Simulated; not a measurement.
# Cl2, r2SCAN: a self-consistent calculation at fixed positions

Program: an electronic-structure code (development build), plane waves with its own PAW datasets. The system is an isolated atom, molecule or cluster in a periodic box.

## Input

Lengths are in Å, energies in eV and positions fractional. Keys for the starting density, mixing and convergence are left out.

```yaml
crystal:
  lattice:
    - [12.214608, 0.0, 0.0]
    - [0.0, 10.913712, 0.0]
    - [0.0, 0.0, 11.047216]
  atoms:
    - { symbol: Cl, position: [0.062385, 0.009857, 0.505283] }
    - { symbol: Cl, position: [0.955212, 0.924399, 0.358974] }
kpoints:
  mp_grid: { grid: [1, 1, 1], shift: [0.0, 0.0, 0.0] }
magnetization:
  spin_polarized: false
scf:
  occupations: { method: cold, width: 0.0527 }
  lower_state_search: "off"
hamiltonian:
  pseudopotentials: { kind: paw }
  xc: r2scan
basis:
  ecutwfc: 500
```

## Result

- Free energy: -2166.4953 eV per cell, -1083.2477 eV per atom (its zero depends on the PAW datasets)
- Energy extrapolated to zero smearing: -2166.4953 eV per cell
- Valence electrons: 14
- k-points at the start of the run: 1
- Spin: not polarised

Electrons near each atom are the smooth valence density's integral over a sphere (radii in Å: Cl 1.28). The spheres may overlap, only waves up to 11 Å⁻¹ are summed, and the values aren't ionic charges.

| Atom | Electrons |
|---|---|
| Cl 1 | 5.96 |
| Cl 2 | 5.96 |

Long-wave Fourier components of the smooth valence density, as its integral over the cell times exp(-iG·r), in electrons:

| h k l | d, Å | Re | Im |
|---|---|---|---|
| 1 0 0 | 12.215 | 12.6 | -0.70 |
| 0 0 1 | 11.047 | -10.8 | -4.93 |
| 0 1 0 | 10.914 | 12.5 | 2.61 |
| 1 0 1 | 8.193 | -8.35 | -3.25 |
| 1 0 -1 | 8.193 | -11.1 | 5.80 |
| 1 1 0 | 8.138 | 10.3 | 1.57 |
| 1 -1 0 | 8.138 | 12.1 | -3.25 |
| 0 1 1 | 7.764 | -7.60 | -5.58 |
| 0 1 -1 | 7.764 | -12.0 | 2.67 |
| 1 1 1 | 6.552 | -4.97 | -3.24 |
| 1 1 -1 | 6.552 | -11.3 | 3.20 |
| 1 -1 1 | 6.552 | -10.2 | -1.70 |
| 1 -1 -1 | 6.552 | -8.52 | 7.01 |
| 2 0 0 | 6.107 | 9.13 | -1.01 |

This state isn't known to be the ground state.
